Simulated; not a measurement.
# MgGa2S4, revPBE: a self-consistent calculation at fixed positions

Program: an electronic-structure code (development build), plane waves with its own PAW datasets. The cell is a known structure type with other elements put in, at an estimated volume. It was generated, and needn't be a real material.

## Input

Lengths are in Å, energies in eV and positions fractional. Keys for the starting density, mixing and convergence are left out.

```yaml
crystal:
  lattice:
    - [0.0, 5.455107, 0.0]
    - [5.455107, 0.0, 0.0]
    - [2.727554, 2.727554, -5.068045]
  atoms:
    - { symbol: Mg, position: [0.0, 0.0, 0.0] }
    - { symbol: Ga, position: [0.5, 0.5, 0.0] }
    - { symbol: Ga, position: [0.75, 0.25, 0.5] }
    - { symbol: S, position: [0.4049, 0.4092, 0.7252] }
    - { symbol: S, position: [0.5908, 0.1301, 0.2748] }
    - { symbol: S, position: [0.8699, 0.8656, 0.7252] }
    - { symbol: S, position: [0.1344, 0.5951, 0.2748] }
kpoints:
  mp_grid: { grid: [4, 4, 4], shift: [0.0, 0.0, 0.0] }
magnetization:
  spin_polarized: false
scf:
  occupations: { method: cold, width: 0.287 }
  lower_state_search: "off"
hamiltonian:
  pseudopotentials: { kind: paw }
  xc: revpbe
basis:
  ecutwfc: 420
```

## Result

- Free energy: -13124.2038 eV per cell, -1874.8863 eV per atom (its zero depends on the PAW datasets)
- Energy extrapolated to zero smearing: -13124.2038 eV per cell
- Valence electrons: 60
- k-points at the start of the run: 14
- Spin: not polarised

Electrons near each atom are the smooth valence density's integral over a sphere (radii in Å: Mg 1.40, Ga 1.40, S 1.32). The spheres may overlap, only waves up to 11 Å⁻¹ are summed, and the values aren't ionic charges.

| Atom | Electrons |
|---|---|
| Mg 1 | 8.99 |
| Ga 2 | 12.45 |
| Ga 3 | 12.46 |
| S 4 | 5.45 |
| S 5 | 5.45 |
| S 6 | 5.45 |
| S 7 | 5.45 |

Long-wave Fourier components of the smooth valence density, as the integral over the cell of the density times exp(-iG·r), in electrons:

| h k l | d, Å | Re | Im |
|---|---|---|---|
| 0 0 1 | 5.068 | 5.61 | 0.00 |
| 0 1 0 | 4.804 | -3.99 | -10.7 |
| 1 0 0 | 4.804 | -3.99 | 10.7 |
| 0 1 1 | 4.804 | -3.99 | 10.7 |
| 1 0 1 | 4.804 | -3.99 | -10.7 |
| 1 1 1 | 3.857 | 7.90 | 0.00 |
| 1 -1 0 | 3.857 | 7.90 | 0.00 |
| 1 1 0 | 3.069 | 25.4 | 10.9 |
| 1 1 2 | 3.069 | 25.4 | -10.9 |
| 1 -1 1 | 3.069 | 25.4 | 10.9 |
| 1 -1 -1 | 3.069 | 25.4 | -10.9 |
| 0 1 2 | 2.872 | -0.80 | -8.74 |
| 0 1 -1 | 2.872 | -0.80 | 8.74 |
| 1 0 2 | 2.872 | -0.80 | 8.74 |

This state isn't known to be the ground state.
